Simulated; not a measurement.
# Cu2Be4, r2SCANh: a self-consistent calculation at fixed positions

Program: an electronic-structure code (development build), plane waves with its own PAW datasets. The cell is a known structure type with other elements put in, then strained and with its atoms displaced. It was generated, and needn't be a real material.

## Input

Lengths are in Å, energies in eV and positions fractional. Keys for the starting density, mixing and convergence are left out.

```yaml
crystal:
  lattice:
    - [0.050535, 3.03442, 2.8633]
    - [2.938516, 0.096603, 2.817232]
    - [3.015922, 3.065758, 0.019197]
  atoms:
    - { symbol: Cu, position: [0.945413, 0.040827, 0.986275] }
    - { symbol: Cu, position: [0.265855, 0.221297, 0.234959] }
    - { symbol: Be, position: [0.540745, 0.644439, 0.757544] }
    - { symbol: Be, position: [0.166479, 0.602115, 0.557716] }
    - { symbol: Be, position: [0.577582, 0.615343, 0.144125] }
    - { symbol: Be, position: [0.655159, 0.171208, 0.638841] }
kpoints:
  mp_grid: { grid: [3, 3, 3], shift: [0, 0, 0] }
magnetization:
  spin_polarized: false
scf:
  occupations: { method: fermi_dirac }
hamiltonian:
  pseudopotentials: { kind: paw }
  xc: r2scanh
basis:
  ecutwfc: 500
```

## Result

The hybrid ran on the mesh above. Its free energy and density were then corrected to a 5×6×5 mesh, by adding the change that an r2SCAN run showed between the two meshes.

- Free energy: -13631.9649 eV per cell, -2271.9942 eV per atom (its zero depends on the PAW datasets)
- Valence electrons: 46
- k-points at the start of the run: 14
- Spin: not polarised

Electrons near each atom are the smooth valence density's integral over a sphere (radii in Å: Cu 1.40, Be 1.31). The spheres may overlap, only waves up to 11 Å⁻¹ are summed, and the values aren't ionic charges.

| Atom | Electrons |
|---|---|
| Cu 1 | 19.16 |
| Cu 2 | 19.25 |
| Be 3 | 2.81 |
| Be 4 | 2.60 |
| Be 5 | 2.89 |
| Be 6 | 2.73 |

Long-wave Fourier components of the smooth valence density, as the integral over the cell of the density times exp(-iG·r), in electrons:

| h k l | d, Å | Re | Im |
|---|---|---|---|
| 1 1 1 | 3.439 | 11.6 | 16.5 |
| 0 0 1 | 3.409 | 16.0 | -12.9 |
| 1 0 0 | 3.366 | 11.2 | -9.51 |
| 0 1 0 | 3.295 | 16.0 | -17.9 |
| 1 0 1 | 2.999 | -1.98 | 6.23 |
| 0 1 1 | 2.950 | 0.46 | -6.02 |
| 1 1 0 | 2.830 | 0.83 | 0.09 |
| 1 1 2 | 2.150 | 23.3 | 6.42 |
| 2 1 1 | 2.082 | 21.9 | 6.73 |
| 1 -1 0 | 2.059 | 20.8 | 3.47 |
| 1 0 -1 | 2.053 | 22.6 | 0.82 |
| 0 1 -1 | 2.035 | 22.3 | -2.86 |
| 1 2 1 | 2.032 | 22.3 | 3.21 |
| 2 1 2 | 1.828 | 10.4 | -4.36 |

This state isn't known to be the ground state.
